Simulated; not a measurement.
# Zr2B2, HSE06: a self-consistent calculation at fixed positions

Program: an electronic-structure code (development build), plane waves with its own PAW datasets. The cell is strained, with displaced atoms. It was generated, and needn't be a real material.

## Input

Lengths are in Å, energies in eV and positions fractional. Keys for the starting density, mixing and convergence are left out.

```yaml
crystal:
  lattice:
    - [-4.513643, 2.212156, 2.325724]
    - [2.211805, -0.039114, 2.274805]
    - [2.24555, 2.262473, -0.072859]
  atoms:
    - { symbol: Zr, position: [0.999112, 0.920232, 0.070312] }
    - { symbol: Zr, position: [0.508343, 0.469971, 0.540836] }
    - { symbol: B, position: [0.253211, 0.774581, 0.796763] }
    - { symbol: B, position: [0.762345, 0.275906, 0.172947] }
kpoints:
  mp_grid: { grid: [2, 4, 4], shift: [0, 0, 0] }
magnetization:
  spin_polarized: false
scf:
  occupations: { method: cold, width: 0.0166 }
hamiltonian:
  pseudopotentials: { kind: paw }
  xc: hse06
basis:
  ecutwfc: 420
```

## Result

The hybrid ran on the mesh above. Its free energy and density were then corrected to a 4×6×6 mesh, by adding the change that a PBE run showed between the two meshes.

- Free energy: -8682.6204 eV per cell, -2170.6551 eV per atom (its zero depends on the PAW datasets)
- Valence electrons: 30
- k-points at the start of the run: 20
- Spin: not polarised

Electrons near each atom are the smooth valence density's integral over a sphere (radii in Å: Zr 1.40, B 1.15). The spheres may overlap, only waves up to 11 Å⁻¹ are summed, and the values aren't ionic charges.

| Atom | Electrons |
|---|---|
| Zr 1 | 10.86 |
| Zr 2 | 10.71 |
| B 3 | 3.22 |
| B 4 | 3.43 |

Long-wave Fourier components of the smooth valence density, as its integral over the cell times exp(-iG·r), in electrons:

| h k l | d, Å | Re | Im |
|---|---|---|---|
| 1 0 0 | 5.218 | 0.16 | 0.54 |
| 0 1 0 | 2.773 | -0.56 | 1.59 |
| 0 0 1 | 2.762 | 0.76 | -0.88 |
| 1 -1 -1 | 2.686 | -1.04 | -0.39 |
| 1 0 -1 | 2.677 | 7.56 | 3.69 |
| 1 -1 0 | 2.625 | 7.00 | -3.92 |
| 2 0 0 | 2.609 | 7.65 | -0.23 |
| 0 1 1 | 2.567 | 7.67 | 0.08 |
| 1 1 0 | 2.304 | 9.34 | 2.04 |
| 1 0 1 | 2.259 | 8.82 | -2.65 |
| 2 -1 -1 | 2.242 | 9.14 | -0.40 |
| 2 0 -1 | 2.125 | -0.92 | 1.11 |
| 2 -1 0 | 2.069 | -0.30 | -0.64 |
| 1 1 1 | 2.048 | 0.41 | 0.53 |

This state isn't known to be the ground state.
